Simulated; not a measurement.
# F5ClCs2Cu, BLYP: a self-consistent calculation at fixed positions

Program: an electronic-structure code (development build), plane waves with its own PAW datasets. The cell is a crystal's, with a point defect. It was generated, and needn't be a real material.

## Input

Lengths are in Å, energies in eV and positions fractional. Keys for the starting density, mixing and convergence are left out.

```yaml
crystal:
  lattice:
    - [-3.253641, 3.156935, 4.563927]
    - [3.162891, -3.173031, 4.511103]
    - [3.275054, 3.194444, -4.575316]
  atoms:
    - { symbol: F, position: [0.206524, 0.202174, 0.998983] }
    - { symbol: F, position: [0.820859, 0.81982, 0.014343] }
    - { symbol: F, position: [0.223058, 0.184194, 0.386646] }
    - { symbol: F, position: [0.216433, 0.792502, 0.004686] }
    - { symbol: Cl, position: [0.783956, 0.792952, 0.593982] }
    - { symbol: F, position: [0.794451, 0.189106, 0.978634] }
    - { symbol: Cs, position: [0.758667, 0.255502, 0.499426] }
    - { symbol: Cs, position: [0.254426, 0.733438, 0.508278] }
    - { symbol: Cu, position: [0.013139, 0.002315, 0.020052] }
kpoints:
  mp_grid: { grid: [4, 4, 4], shift: [0.5, 0.5, 0.5] }
magnetization:
  spin_polarized: false
scf:
  occupations: { method: fermi_dirac }
  lower_state_search: "off"
hamiltonian:
  pseudopotentials: { kind: paw }
  xc: blyp
basis:
  ecutwfc: 420
```

## Result

- Free energy: -23152.3927 eV per cell, -2572.4881 eV per atom (its zero depends on the PAW datasets)
- Energy extrapolated to zero smearing: -23152.3205 eV per cell
- Valence electrons: 79
- k-points at the start of the run: 32
- Spin: not polarised

Electrons near each atom are the smooth valence density's integral over a sphere (radii in Å: F 0.96, Cl 1.28, Cs 1.40, Cu 1.40). The spheres may overlap, only waves up to 11 Å⁻¹ are summed, and the values aren't ionic charges.

| Atom | Electrons |
|---|---|
| F 1 | 6.65 |
| F 2 | 6.76 |
| F 3 | 6.77 |
| F 4 | 6.66 |
| Cl 5 | 6.45 |
| F 6 | 6.68 |
| Cs 7 | 6.70 |
| Cs 8 | 6.70 |
| Cu 9 | 21.43 |

Long-wave Fourier components of the smooth valence density, as its integral over the cell times exp(-iG·r), in electrons:

| h k l | d, Å | Re | Im |
|---|---|---|---|
| 1 0 -1 | 5.300 | 30.0 | 0.54 |
| 0 1 -1 | 5.212 | 28.8 | 2.78 |
| 0 1 0 | 5.201 | 29.0 | -1.01 |
| 1 0 0 | 5.195 | 27.0 | -2.95 |
| 1 1 -1 | 4.537 | 20.0 | 0.76 |
| 0 0 1 | 4.536 | 21.8 | -2.87 |
| 1 -1 0 | 4.506 | 18.9 | -0.79 |
| 1 1 -2 | 3.235 | 16.7 | 3.97 |
| 1 -1 -1 | 3.218 | 17.5 | 4.33 |
| 2 0 -1 | 3.216 | 12.1 | -0.12 |
| 1 1 0 | 3.182 | 16.0 | -1.16 |
| 0 2 -1 | 3.179 | 12.2 | 3.11 |
| 1 -1 1 | 3.176 | 13.9 | -4.28 |
| 1 0 -2 | 2.759 | 13.0 | 1.87 |

This state isn't known to be the ground state.
